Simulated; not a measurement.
# N3Ga3Bi3, a composed functional: a self-consistent calculation at fixed positions

Program: an electronic-structure code (development build), plane waves with its own PAW datasets. The cell is a known structure type with other elements put in, at an estimated volume. It was generated, and needn't be a real material.

## Input

Lengths are in Å, energies in eV and positions fractional. Keys for the starting density, mixing and convergence are left out.

```yaml
crystal:
  lattice:
    - [3.658166, 6.336126, 0.0]
    - [-3.658166, 6.336126, 0.0]
    - [0.0, 0.0, 4.432451]
  atoms:
    - { symbol: "N", position: [0.4232, 0.5768, 0.0] }
    - { symbol: "N", position: [0.5768, 0.0, 0.0] }
    - { symbol: "N", position: [0.0, 0.4232, 0.0] }
    - { symbol: Ga, position: [0.0, 0.0, 0.0] }
    - { symbol: Ga, position: [0.3333, 0.3334, 0.5] }
    - { symbol: Ga, position: [0.6667, 0.6666, 0.5] }
    - { symbol: Bi, position: [0.7567, 0.2433, 0.5] }
    - { symbol: Bi, position: [0.2433, 0.0, 0.5] }
    - { symbol: Bi, position: [0.0, 0.7567, 0.5] }
kpoints:
  mp_grid: { grid: [3, 3, 4], shift: [0.0, 0.0, 0.0] }
magnetization:
  spin_polarized: false
scf:
  occupations: { method: fermi_dirac }
  lower_state_search: "off"
hamiltonian:
  pseudopotentials: { kind: paw }
  xc: { exchange: { pbe: 0.19, slater: 0.81 }, correlation: pbe }
basis:
  ecutwfc: 420
```

## Result

- Free energy: -48370.7956 eV per cell, -5374.5328 eV per atom (its zero depends on the PAW datasets)
- Energy extrapolated to zero smearing: -48370.6191 eV per cell
- Valence electrons: 99
- k-points at the start of the run: 12
- Spin: not polarised

Electrons near each atom are the smooth valence density's integral over a sphere (radii in Å: N 1.02, Ga 1.40, Bi 1.40). The spheres may overlap, only waves up to 11 Å⁻¹ are summed, and the values aren't ionic charges.

| Atom | Electrons |
|---|---|
| N 1 | 4.12 |
| N 2 | 4.12 |
| N 3 | 4.12 |
| Ga 4 | 11.97 |
| Ga 5 | 11.64 |
| Ga 6 | 11.64 |
| Bi 7 | 12.76 |
| Bi 8 | 12.76 |
| Bi 9 | 12.76 |

Long-wave Fourier components of the smooth valence density, as its integral over the cell times exp(-iG·r), in electrons:

| h k l | d, Å | Re | Im |
|---|---|---|---|
| 0 1 0 | 6.336 | 10.1 | 0.00 |
| 1 0 0 | 6.336 | 10.1 | 0.00 |
| 1 1 0 | 6.336 | 10.1 | 0.00 |
| 0 0 1 | 4.433 | -30.2 | 0.00 |
| 1 2 0 | 3.658 | 16.6 | -11.3 |
| 1 -1 0 | 3.658 | 16.6 | -11.3 |
| 2 1 0 | 3.658 | 16.6 | 11.3 |
| 0 1 1 | 3.632 | 6.67 | 0.00 |
| 0 1 -1 | 3.632 | 6.67 | 0.00 |
| 1 0 1 | 3.632 | 6.66 | 0.00 |
| 1 0 -1 | 3.632 | 6.66 | 0.00 |
| 1 1 1 | 3.632 | 6.66 | 0.00 |
| 1 1 -1 | 3.632 | 6.66 | 0.00 |
| 0 2 0 | 3.168 | -0.85 | 0.00 |

This state isn't known to be the ground state.
